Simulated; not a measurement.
# Sr2Cu2O4, RPBE +U: a self-consistent calculation at fixed positions

Program: an electronic-structure code (development build), plane waves with its own PAW datasets. The cell is strained, with displaced atoms. It was generated, and needn't be a real material.

## Input

Lengths are in Å, energies in eV and positions fractional. Keys for the starting density, mixing and convergence are left out.

```yaml
crystal:
  lattice:
    - [3.608847, 0.029879, 0.056537]
    - [1.736007, -8.387042, 0.056447]
    - [-0.062183, 0.013535, -4.059881]
  atoms:
    - { symbol: Sr, position: [0.327621, 0.358362, 0.719508] }
    - { symbol: Sr, position: [0.686142, 0.717721, 0.293323] }
    - { symbol: Cu, position: [0.023002, 0.892883, 0.830243] }
    - { symbol: Cu, position: [0.001915, 0.109312, 0.258209] }
    - { symbol: O, position: [0.05607, 0.072798, 0.828475] }
    - { symbol: O, position: [0.089992, 0.919497, 0.347101] }
    - { symbol: O, position: [0.106285, 0.666942, 0.736667] }
    - { symbol: O, position: [0.802181, 0.379823, 0.232287] }
kpoints:
  mp_grid: { grid: [5, 2, 5], shift: [0.0, 0.5, 0.5] }
magnetization:
  spin_polarized: false
scf:
  occupations: { method: fermi_dirac }
  lower_state_search: "off"
hamiltonian:
  pseudopotentials: { kind: paw }
  xc: rpbe
  hubbard:
    projectors: all-electron-ortho-atomic
    sites: [{ species: Cu, l: d, u_eff: 4.3 }]
basis:
  ecutwfc: 420
```

## Result

- Free energy: -22637.5443 eV per cell, -2829.6930 eV per atom (its zero depends on the PAW datasets)
- Energy extrapolated to zero smearing: -22637.5038 eV per cell
- Valence electrons: 82
- k-points at the start of the run: 25
- Spin: not polarised

Electrons near each atom are the smooth valence density's integral over a sphere (radii in Å: Sr 1.40, Cu 1.40, O 0.95). The spheres may overlap, only waves up to 11 Å⁻¹ are summed, and the values aren't ionic charges.

| Atom | Electrons |
|---|---|
| Sr 1 | 8.00 |
| Sr 2 | 8.15 |
| Cu 3 | 20.18 |
| Cu 4 | 19.83 |
| O 5 | 5.88 |
| O 6 | 5.81 |
| O 7 | 5.64 |
| O 8 | 5.53 |

Eigenvalues of the Hubbard occupation matrices (for one spin):

- Cu 3 3d: 0.78 0.98 0.98 0.99 1.00
- Cu 4 3d: 0.80 0.97 0.99 0.99 1.00

Long-wave Fourier components of the smooth valence density, as its integral over the cell times exp(-iG·r), in electrons:

| h k l | d, Å | Re | Im |
|---|---|---|---|
| 0 1 0 | 8.401 | 24.1 | 2.91 |
| 0 2 0 | 4.200 | 3.19 | 4.65 |
| 0 0 1 | 4.058 | 3.75 | -1.60 |
| 0 1 -1 | 3.664 | 18.3 | 3.63 |
| 0 1 1 | 3.644 | -6.96 | -0.89 |
| 1 0 0 | 3.539 | 40.3 | -4.84 |
| 1 1 0 | 3.515 | 29.4 | -3.66 |
| 1 -1 0 | 3.056 | 29.0 | -7.05 |
| 1 2 0 | 3.010 | 12.7 | -7.57 |
| 0 2 -1 | 2.929 | 20.6 | 3.07 |
| 0 2 1 | 2.908 | -14.8 | 5.13 |
| 0 3 0 | 2.800 | 1.79 | -8.57 |
| 1 0 -1 | 2.706 | -8.39 | -0.36 |
| 1 1 -1 | 2.700 | 31.9 | 2.16 |

This state isn't known to be the ground state.
